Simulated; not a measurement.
# Ge4Mn4Ho4, PBE +U: a self-consistent calculation at fixed positions

Program: an electronic-structure code (development build), plane waves with its own PAW datasets. The cell is a known structure type with other elements put in, then strained and with its atoms displaced. It was generated, and needn't be a real material.

## Input

Lengths are in Å, energies in eV and positions fractional. Keys for the starting density, mixing and convergence are left out.

```yaml
crystal:
  lattice:
    - [6.925416, -0.037383, -0.148631]
    - [-0.021749, 4.116792, 0.081017]
    - [-0.170915, 0.160133, 8.020201]
  atoms:
    - { symbol: Ge, position: [0.303593, 0.271811, 0.39504] }
    - { symbol: Ge, position: [0.186725, 0.724053, 0.87451] }
    - { symbol: Ge, position: [0.789098, 0.277191, 0.103889] }
    - { symbol: Ge, position: [0.721242, 0.788386, 0.622009] }
    - { symbol: Mn, position: [0.130545, 0.317215, 0.081282] }
    - { symbol: Mn, position: [0.381608, 0.742346, 0.528365] }
    - { symbol: Mn, position: [0.625828, 0.233843, 0.441865] }
    - { symbol: Mn, position: [0.85338, 0.730937, 0.941508] }
    - { symbol: Ho, position: [0.043318, 0.239749, 0.702902] }
    - { symbol: Ho, position: [0.487508, 0.769973, 0.203854] }
    - { symbol: Ho, position: [0.527089, 0.227172, 0.804649] }
    - { symbol: Ho, position: [0.971647, 0.831289, 0.28071] }
kpoints:
  mp_grid: { grid: [3, 5, 3], shift: [0.5, 0.0, 0.5] }
magnetization:
  spin_polarized: false
scf:
  occupations: { method: methfessel_paxton, width: 0.0122 }
hamiltonian:
  pseudopotentials: { kind: paw }
  xc: pbe
  hubbard: { projectors: atomic, sites: [{ species: Ho, l: f, u_eff: 4.07 }] }
basis:
  ecutwfc: 420
```

## Result

- Free energy: -78034.4065 eV per cell, -6502.8672 eV per atom (its zero depends on the PAW datasets)
- Energy extrapolated to zero smearing: -78034.4064 eV per cell
- Valence electrons: 200
- k-points at the start of the run: 23
- Spin: not polarised

Electrons near each atom are the smooth valence density's integral over a sphere (radii in Å: Ge 1.40, Mn 1.40, Ho 1.40). The spheres may overlap, only waves up to 11 Å⁻¹ are summed, and the values aren't ionic charges.

| Atom | Electrons |
|---|---|
| Ge 1 | 13.43 |
| Ge 2 | 13.28 |
| Ge 3 | 13.39 |
| Ge 4 | 13.19 |
| Mn 5 | 14.57 |
| Mn 6 | 14.70 |
| Mn 7 | 14.64 |
| Mn 8 | 14.66 |
| Ho 9 | 19.04 |
| Ho 10 | 19.02 |
| Ho 11 | 18.97 |
| Ho 12 | 19.07 |

Eigenvalues of the Hubbard occupation matrices (for one spin):

- Ho 9 4f: 0.02 0.25 1.00 1.00 1.00 1.00 1.00
- Ho 10 4f: 0.02 0.25 1.00 1.00 1.00 1.00 1.00
- Ho 11 4f: 0.01 0.26 1.00 1.00 1.00 1.00 1.00
- Ho 12 4f: 0.03 0.24 1.00 1.00 1.00 1.00 1.00

Long-wave Fourier components of the smooth valence density, as the integral over the cell of the density times exp(-iG·r), in electrons:

| h k l | d, Å | Re | Im |
|---|---|---|---|
| 0 0 1 | 8.010 | 0.96 | -2.81 |
| 1 0 0 | 6.920 | -1.21 | 2.51 |
| 1 0 -1 | 5.350 | 25.2 | 2.53 |
| 1 0 1 | 5.130 | 24.3 | 7.00 |
| 0 1 0 | 4.114 | 4.86 | -1.10 |
| 0 0 2 | 4.005 | -12.1 | 0.20 |
| 0 1 1 | 3.720 | 3.30 | -0.31 |
| 0 1 -1 | 3.603 | -22.8 | 4.27 |
| 1 -1 0 | 3.551 | 2.40 | 7.85 |
| 1 0 -2 | 3.532 | -19.7 | 9.80 |
| 1 1 0 | 3.522 | -5.07 | 9.25 |
| 2 0 0 | 3.460 | 17.6 | -5.32 |
| 1 0 2 | 3.404 | 6.23 | -6.18 |
| 1 -1 -1 | 3.316 | -13.4 | -1.31 |

This state isn't known to be the ground state. Spin polarisation was switched off, and a magnetic state may lie much lower.
